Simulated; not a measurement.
# Rh2Sn2Nd3Ge6Cr2, PBE +U: a self-consistent calculation at fixed positions

Program: an electronic-structure code (development build), plane waves with its own PAW datasets. The cell is a stack of two films. It was generated, and needn't be a real material.

## Input

Lengths are in Å, energies in eV and positions fractional. Keys for the starting density, mixing and convergence are left out.

```yaml
crystal:
  lattice:
    - [5.886056, 0.101026, 0.230572]
    - [0.104484, 6.06754, -0.0625]
    - [0.342758, -0.089835, 9.042378]
  atoms:
    - { symbol: Rh, position: [0.825811, 0.826217, 0.152745] }
    - { symbol: Rh, position: [0.821716, 0.322833, 0.159041] }
    - { symbol: Sn, position: [0.514663, 0.578423, 0.083892] }
    - { symbol: Sn, position: [0.136298, 0.600755, 0.249533] }
    - { symbol: Nd, position: [0.307303, 0.064044, 0.166273] }
    - { symbol: Nd, position: [0.794651, 0.969597, 0.813734] }
    - { symbol: Nd, position: [0.321848, 0.44146, 0.615887] }
    - { symbol: Ge, position: [0.341219, 0.975021, 0.646899] }
    - { symbol: Ge, position: [0.842988, 0.658666, 0.540149] }
    - { symbol: Ge, position: [0.322506, 0.148822, 0.901611] }
    - { symbol: Ge, position: [0.829262, 0.45934, 0.770675] }
    - { symbol: Ge, position: [0.348548, 0.748396, 0.891037] }
    - { symbol: Ge, position: [0.823288, 0.2523, 0.540063] }
    - { symbol: Cr, position: [0.103171, 0.920093, 0.436508] }
    - { symbol: Cr, position: [0.554929, 0.938796, 0.42583] }
kpoints:
  mp_grid: { grid: [3, 3, 2], shift: [0.0, 0.5, 0.5] }
magnetization:
  spin_polarized: false
scf:
  occupations: { method: cold, width: 0.0178 }
hamiltonian:
  pseudopotentials: { kind: paw }
  xc: pbe
  hubbard:
    projectors: all-electron-ortho-atomic
    sites:
      - { species: Cr, l: d, u_eff: 2.86 }
      - { species: Nd, l: f, u_eff: 2.98 }
basis:
  ecutwfc: 420
```

## Result

- Free energy: -79352.5333 eV per cell, -5290.1689 eV per atom (its zero depends on the PAW datasets)
- Energy extrapolated to zero smearing: -79352.5333 eV per cell
- Valence electrons: 216
- k-points at the start of the run: 9
- Spin: not polarised

Electrons near each atom are the smooth valence density's integral over a sphere (radii in Å: Rh 1.40, Sn 1.40, Nd 1.40, Ge 1.40, Cr 1.40). The spheres may overlap, only waves up to 11 Å⁻¹ are summed, and the values aren't ionic charges.

| Atom | Electrons |
|---|---|
| Rh 1 | 16.26 |
| Rh 2 | 16.05 |
| Sn 3 | 12.69 |
| Sn 4 | 12.60 |
| Nd 5 | 11.77 |
| Nd 6 | 11.58 |
| Nd 7 | 11.57 |
| Ge 8 | 13.27 |
| Ge 9 | 13.16 |
| Ge 10 | 13.23 |
| Ge 11 | 13.03 |
| Ge 12 | 13.26 |
| Ge 13 | 13.05 |
| Cr 14 | 13.45 |
| Cr 15 | 13.22 |

Eigenvalues of the Hubbard occupation matrices (for one spin):

- Nd 5 4f: 0.01 0.01 0.01 0.02 0.03 0.66 0.95
- Nd 6 4f: 0.01 0.01 0.01 0.01 0.02 0.79 0.91
- Nd 7 4f: 0.01 0.01 0.01 0.01 0.01 0.77 0.93
- Cr 14 3d: 0.30 0.36 0.56 0.68 0.75
- Cr 15 3d: 0.22 0.26 0.57 0.67 0.83

Long-wave Fourier components of the smooth valence density, as its integral over the cell times exp(-iG·r), in electrons:

| h k l | d, Å | Re | Im |
|---|---|---|---|
| 0 0 1 | 9.020 | -3.94 | -1.78 |
| 0 1 0 | 6.064 | 14.3 | 16.2 |
| 1 0 0 | 5.870 | 0.78 | 6.57 |
| 1 0 1 | 5.104 | -9.36 | -17.2 |
| 0 1 -1 | 5.085 | -18.8 | -1.06 |
| 0 1 1 | 4.981 | 1.93 | -1.27 |
| 1 0 -1 | 4.755 | -20.9 | 7.06 |
| 0 0 2 | 4.510 | 0.89 | -25.4 |
| 1 1 0 | 4.295 | -7.12 | -20.6 |
| 1 -1 0 | 4.145 | -18.2 | -17.0 |
| 1 1 1 | 3.941 | 17.6 | -9.55 |
| 1 -1 1 | 3.870 | 16.7 | 3.76 |
| 1 1 -1 | 3.817 | -7.05 | -1.39 |
| 1 0 2 | 3.718 | 6.41 | -6.26 |

This state isn't known to be the ground state.
